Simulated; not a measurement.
# RuRb2F6, LDA +U: a self-consistent calculation at fixed positions

Program: an electronic-structure code (development build), plane waves with its own PAW datasets. The cell is a known structure type with other elements put in, at an estimated volume. It was generated, and needn't be a real material.

## Input

Lengths are in Å, energies in eV and positions fractional. Keys for the starting density, mixing and convergence are left out.

```yaml
crystal:
  lattice:
    - [0.0, 4.26891282, 4.26891282]
    - [4.26891282, 0.0, 4.26891282]
    - [4.26891282, 4.26891282, 0.0]
  atoms:
    - { symbol: Ru, position: [0.0, 0.0, 0.0], spin: 4.0 }
    - { symbol: Rb, position: [0.25, 0.25, 0.25] }
    - { symbol: Rb, position: [0.75, 0.75, 0.75] }
    - { symbol: F, position: [0.779706717, 0.220293283, 0.220293283] }
    - { symbol: F, position: [0.220293283, 0.779706717, 0.779706717] }
    - { symbol: F, position: [0.220293283, 0.779706717, 0.220293283] }
    - { symbol: F, position: [0.779706717, 0.220293283, 0.779706717] }
    - { symbol: F, position: [0.220293283, 0.220293283, 0.779706717] }
    - { symbol: F, position: [0.779706717, 0.779706717, 0.220293283] }
kpoints:
  mp_grid: { grid: [4, 4, 4], shift: [0.0, 0.0, 0.0] }
magnetization:
  spin_polarized: true
scf:
  occupations: { method: fermi_dirac }
hamiltonian:
  pseudopotentials: { kind: paw }
  xc: lda
  hubbard:
    projectors: all-electron-ortho-atomic
    sites: [{ species: Ru, l: d, u_eff: 3.84 }]
basis:
  ecutwfc: 420
```

## Result

- Free energy: -16863.5396 eV per cell, -1873.7266 eV per atom (its zero depends on the PAW datasets)
- Energy extrapolated to zero smearing: -16863.5393 eV per cell
- Valence electrons: 76
- k-points at the start of the run: 36 (the crystal's symmetry wasn't imposed)
- Spin: collinear
- Total spin moment of the cell: about 2.0 μB

Electrons near each atom are the smooth valence density's integral over a sphere (radii in Å: Ru 1.40, Rb 1.40, F 0.96). The spheres may overlap, only waves up to 11 Å⁻¹ are summed, and the values aren't ionic charges. The spin moments are the program's own, from other spheres that don't overlap.

| Atom | Electrons | Spin moment, μB |
|---|---|---|
| Ru 1 | 16.32 | 1.12 |
| Rb 2 | 7.44 | 0.00 |
| Rb 3 | 7.44 | 0.00 |
| F 4 | 6.71 | 0.06 |
| F 5 | 6.71 | 0.06 |
| F 6 | 6.71 | 0.06 |
| F 7 | 6.71 | 0.06 |
| F 8 | 6.71 | 0.06 |
| F 9 | 6.71 | 0.06 |

Eigenvalues of the Hubbard occupation matrices (spin up; spin down):

- Ru 1 4d: 0.39 0.39 0.99 0.99 0.99; 0.25 0.25 0.35 0.35 0.99

Long-wave Fourier components of the smooth valence density, as its integral over the cell times exp(-iG·r), in electrons:

| h k l | d, Å | Re | Im |
|---|---|---|---|
| 0 0 1 | 4.929 | 19.8 | 0.00 |
| 0 1 0 | 4.929 | 19.8 | 0.00 |
| 1 0 0 | 4.929 | 19.8 | 0.00 |
| 1 1 1 | 4.929 | 19.8 | 0.00 |
| 0 1 1 | 4.269 | 13.5 | 0.00 |
| 1 0 1 | 4.269 | 13.5 | 0.00 |
| 1 1 0 | 4.269 | 13.5 | 0.00 |
| 0 1 -1 | 3.019 | 8.31 | 0.00 |
| 1 0 -1 | 3.019 | 8.44 | 0.00 |
| 1 1 2 | 3.019 | 8.44 | 0.00 |
| 1 2 1 | 3.019 | 8.31 | 0.00 |
| 1 -1 0 | 3.019 | 8.31 | 0.00 |
| 2 1 1 | 3.019 | 8.44 | 0.00 |
| 0 1 2 | 2.574 | 6.55 | 0.00 |

This state isn't known to be the ground state.
